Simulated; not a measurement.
# S8Ir4, PBE: a self-consistent calculation at fixed positions

Program: an electronic-structure code (development build), plane waves with its own PAW datasets. The cell is a known structure type with other elements put in, then strained and with its atoms displaced. It was generated, and needn't be a real material.

## Input

Lengths are in Å, energies in eV and positions fractional. Keys for the starting density, mixing and convergence are left out.

```yaml
crystal:
  lattice:
    - [5.435172, 0.047957, 0.030814]
    - [0.047957, 5.45712, 0.005537]
    - [0.030814, 0.005537, 5.487072]
  atoms:
    - { symbol: S, position: [0.338472, 0.429466, 0.422359] }
    - { symbol: S, position: [0.094443, 0.62138, 0.900847] }
    - { symbol: S, position: [0.909726, 0.14257, 0.62892] }
    - { symbol: S, position: [0.599058, 0.881757, 0.131295] }
    - { symbol: S, position: [0.584563, 0.60686, 0.637908] }
    - { symbol: S, position: [0.874342, 0.393944, 0.09737] }
    - { symbol: S, position: [0.065725, 0.90798, 0.33527] }
    - { symbol: S, position: [0.371729, 0.078336, 0.927744] }
    - { symbol: Ir, position: [0.940542, 0.011268, 0.002974] }
    - { symbol: Ir, position: [0.525122, 0.986764, 0.503981] }
    - { symbol: Ir, position: [0.450826, 0.512939, 0.041659] }
    - { symbol: Ir, position: [0.974893, 0.572806, 0.574222] }
kpoints:
  mp_grid: { grid: [4, 4, 4], shift: [0.0, 0.0, 0.0] }
magnetization:
  spin_polarized: false
scf:
  occupations: { method: fermi_dirac }
  lower_state_search: "off"
hamiltonian:
  pseudopotentials: { kind: paw }
  xc: pbe
basis:
  ecutwfc: 420
```

## Result

- Free energy: -54951.6176 eV per cell, -4579.3015 eV per atom (its zero depends on the PAW datasets)
- Energy extrapolated to zero smearing: -54951.5167 eV per cell
- Valence electrons: 116
- k-points at the start of the run: 36
- Spin: not polarised

Electrons near each atom are the smooth valence density's integral over a sphere (radii in Å: S 1.32, Ir 1.40). The spheres may overlap, only waves up to 11 Å⁻¹ are summed, and the values aren't ionic charges.

| Atom | Electrons |
|---|---|
| S 1 | 5.95 |
| S 2 | 6.83 |
| S 3 | 5.89 |
| S 4 | 6.53 |
| S 5 | 6.20 |
| S 6 | 5.94 |
| S 7 | 6.13 |
| S 8 | 5.81 |
| Ir 9 | 17.23 |
| Ir 10 | 16.40 |
| Ir 11 | 16.66 |
| Ir 12 | 17.05 |

Long-wave Fourier components of the smooth valence density, as its integral over the cell times exp(-iG·r), in electrons:

| h k l | d, Å | Re | Im |
|---|---|---|---|
| 0 0 1 | 5.487 | 3.10 | 2.21 |
| 0 1 0 | 5.457 | 0.92 | 8.71 |
| 1 0 0 | 5.434 | 1.55 | 4.46 |
| 1 1 0 | 3.885 | 0.22 | 8.93 |
| 1 0 1 | 3.883 | -0.41 | 4.85 |
| 0 1 1 | 3.873 | -1.37 | -8.31 |
| 0 1 -1 | 3.865 | 0.89 | -0.86 |
| 1 0 -1 | 3.840 | 3.57 | -9.36 |
| 1 -1 0 | 3.817 | 0.49 | 7.67 |
| 1 1 1 | 3.185 | 30.7 | -6.38 |
| 1 1 -1 | 3.157 | 29.5 | 7.21 |
| 1 -1 1 | 3.143 | 29.5 | 0.88 |
| 1 -1 -1 | 3.124 | 22.5 | 14.3 |
| 0 0 2 | 2.743 | 33.6 | -13.7 |

This state isn't known to be the ground state.
